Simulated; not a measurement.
# Fe4Cr4P4, PBE: a self-consistent calculation at fixed positions

Program: an electronic-structure code (development build), plane waves with its own PAW datasets. The cell is disordered. It was generated, and needn't be a real material.

## Input

Lengths are in Å, energies in eV and positions fractional. Keys for the starting density, mixing and convergence are left out.

```yaml
crystal:
  lattice:
    - [5.310037, 0.505002, -0.214041]
    - [0.013422, 5.243919, -0.147104]
    - [0.020234, -0.880113, 5.256407]
  atoms:
    - { symbol: Fe, position: [0.475895, 0.497402, 0.448566] }
    - { symbol: Fe, position: [0.924081, 0.513906, 0.57422] }
    - { symbol: Fe, position: [0.100308, 0.088651, 0.347592] }
    - { symbol: Fe, position: [0.363422, 0.214485, 0.06244] }
    - { symbol: Cr, position: [0.267418, 0.769577, 0.890944] }
    - { symbol: Cr, position: [0.473301, 0.967612, 0.590615] }
    - { symbol: Cr, position: [0.03096, 0.566439, 0.156913] }
    - { symbol: Cr, position: [0.995756, 0.144763, 0.789471] }
    - { symbol: P, position: [0.606033, 0.352648, 0.802666] }
    - { symbol: P, position: [0.738431, 0.909161, 0.268624] }
    - { symbol: P, position: [0.693145, 0.738765, 0.889115] }
    - { symbol: P, position: [0.765614, 0.25928, 0.148719] }
kpoints:
  mp_grid: { grid: [4, 4, 4], shift: [0.5, 0.0, 0.0] }
magnetization:
  spin_polarized: false
scf:
  occupations: { method: fermi_dirac }
  lower_state_search: "off"
hamiltonian:
  pseudopotentials: { kind: paw }
  xc: pbe
basis:
  ecutwfc: 420
```

## Result

- Free energy: -34450.3511 eV per cell, -2870.8626 eV per atom (its zero depends on the PAW datasets)
- Energy extrapolated to zero smearing: -34450.1051 eV per cell
- Valence electrons: 140
- k-points at the start of the run: 32
- Spin: not polarised

Electrons near each atom are the smooth valence density's integral over a sphere (radii in Å: Fe 1.40, Cr 1.40, P 1.39). The spheres may overlap, only waves up to 11 Å⁻¹ are summed, and the values aren't ionic charges.

| Atom | Electrons |
|---|---|
| Fe 1 | 16.03 |
| Fe 2 | 16.13 |
| Fe 3 | 16.28 |
| Fe 4 | 16.50 |
| Cr 5 | 13.73 |
| Cr 6 | 13.96 |
| Cr 7 | 13.98 |
| Cr 8 | 13.93 |
| P 9 | 5.86 |
| P 10 | 5.61 |
| P 11 | 5.69 |
| P 12 | 5.94 |

Long-wave Fourier components of the smooth valence density, as its integral over the cell times exp(-iG·r), in electrons:

| h k l | d, Å | Re | Im |
|---|---|---|---|
| 1 0 0 | 5.309 | 7.52 | -18.2 |
| 0 0 1 | 5.227 | -6.81 | -0.07 |
| 0 1 0 | 5.127 | -3.03 | -11.4 |
| 0 1 -1 | 4.064 | 14.9 | -7.99 |
| 1 1 0 | 3.866 | -6.15 | -16.0 |
| 1 0 -1 | 3.788 | 9.25 | -8.67 |
| 1 0 1 | 3.664 | -2.47 | -15.6 |
| 1 -1 0 | 3.532 | -2.11 | -9.17 |
| 1 1 -1 | 3.390 | -14.0 | 9.60 |
| 0 1 1 | 3.357 | 0.21 | 3.57 |
| 1 -1 1 | 3.085 | -12.6 | -20.6 |
| 1 1 1 | 2.887 | 10.6 | 19.8 |
| 1 -1 -1 | 2.790 | 2.05 | 11.9 |
| 2 0 0 | 2.655 | 31.0 | 12.1 |

This state isn't known to be the ground state.
